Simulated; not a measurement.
# Mg2Ti2F6, r2SCAN: a self-consistent calculation at fixed positions

Program: an electronic-structure code (development build), plane waves with its own PAW datasets. The cell is a known structure type with other elements put in, at an estimated volume. It was generated, and needn't be a real material.

## Input

Lengths are in Å, energies in eV and positions fractional. Keys for the starting density, mixing and convergence are left out.

```yaml
crystal:
  lattice:
    - [2.623673, 4.544334, 0.0]
    - [-2.623673, 4.544334, 0.0]
    - [-2.623673, 1.514775, 4.809197]
  atoms:
    - { symbol: Mg, position: [0.35986, 0.28028, 0.07958] }
    - { symbol: Mg, position: [0.64014, 0.71972, 0.92042] }
    - { symbol: Ti, position: [0.1459, 0.7082, 0.4377] }
    - { symbol: Ti, position: [0.8541, 0.2918, 0.5623] }
    - { symbol: F, position: [0.5649, 0.21076, 0.73725] }
    - { symbol: F, position: [0.22434, 0.82765, 0.73725] }
    - { symbol: F, position: [0.94801, 0.48709, 0.73725] }
    - { symbol: F, position: [0.4351, 0.78924, 0.26275] }
    - { symbol: F, position: [0.77566, 0.17235, 0.26275] }
    - { symbol: F, position: [0.05199, 0.51291, 0.26275] }
kpoints:
  mp_grid: { grid: [4, 5, 4], shift: [0.5, 0.0, 0.0] }
magnetization:
  spin_polarized: false
scf:
  occupations: { method: fermi_dirac }
  lower_state_search: "off"
hamiltonian:
  pseudopotentials: { kind: paw }
  xc: r2scan
basis:
  ecutwfc: 500
```

## Result

- Free energy: -13724.9315 eV per cell, -1372.4931 eV per atom (its zero depends on the PAW datasets)
- Energy extrapolated to zero smearing: -13724.7645 eV per cell
- Valence electrons: 86
- k-points at the start of the run: 40
- Spin: not polarised

Electrons near each atom are the smooth valence density's integral over a sphere (radii in Å: Mg 1.40, Ti 1.40, F 0.96). The spheres may overlap, only waves up to 11 Å⁻¹ are summed, and the values aren't ionic charges.

| Atom | Electrons |
|---|---|
| Mg 1 | 9.13 |
| Mg 2 | 9.13 |
| Ti 3 | 11.70 |
| Ti 4 | 11.70 |
| F 5 | 6.82 |
| F 6 | 6.82 |
| F 7 | 6.82 |
| F 8 | 6.82 |
| F 9 | 6.82 |
| F 10 | 6.82 |

Long-wave Fourier components of the smooth valence density, as its integral over the cell times exp(-iG·r), in electrons:

| h k l | d, Å | Re | Im |
|---|---|---|---|
| 0 0 1 | 4.809 | -6.16 | 0.00 |
| 0 1 1 | 4.334 | 3.28 | 0.00 |
| 1 0 0 | 4.334 | 3.28 | 0.00 |
| 1 1 0 | 4.334 | 3.28 | 0.00 |
| 0 1 0 | 3.845 | -10.8 | 0.00 |
| 1 0 -1 | 3.845 | -10.8 | 0.00 |
| 1 1 1 | 3.845 | -10.8 | 0.00 |
| 0 1 2 | 2.825 | -22.3 | 0.00 |
| 1 0 1 | 2.825 | -22.3 | 0.00 |
| 1 1 -1 | 2.825 | -22.3 | 0.00 |
| 1 -1 -1 | 2.624 | 12.0 | 0.00 |
| 1 2 1 | 2.624 | 12.0 | 0.00 |
| 2 1 0 | 2.624 | 12.0 | 0.00 |
| 0 1 -1 | 2.436 | 0.98 | 0.00 |

This state isn't known to be the ground state.
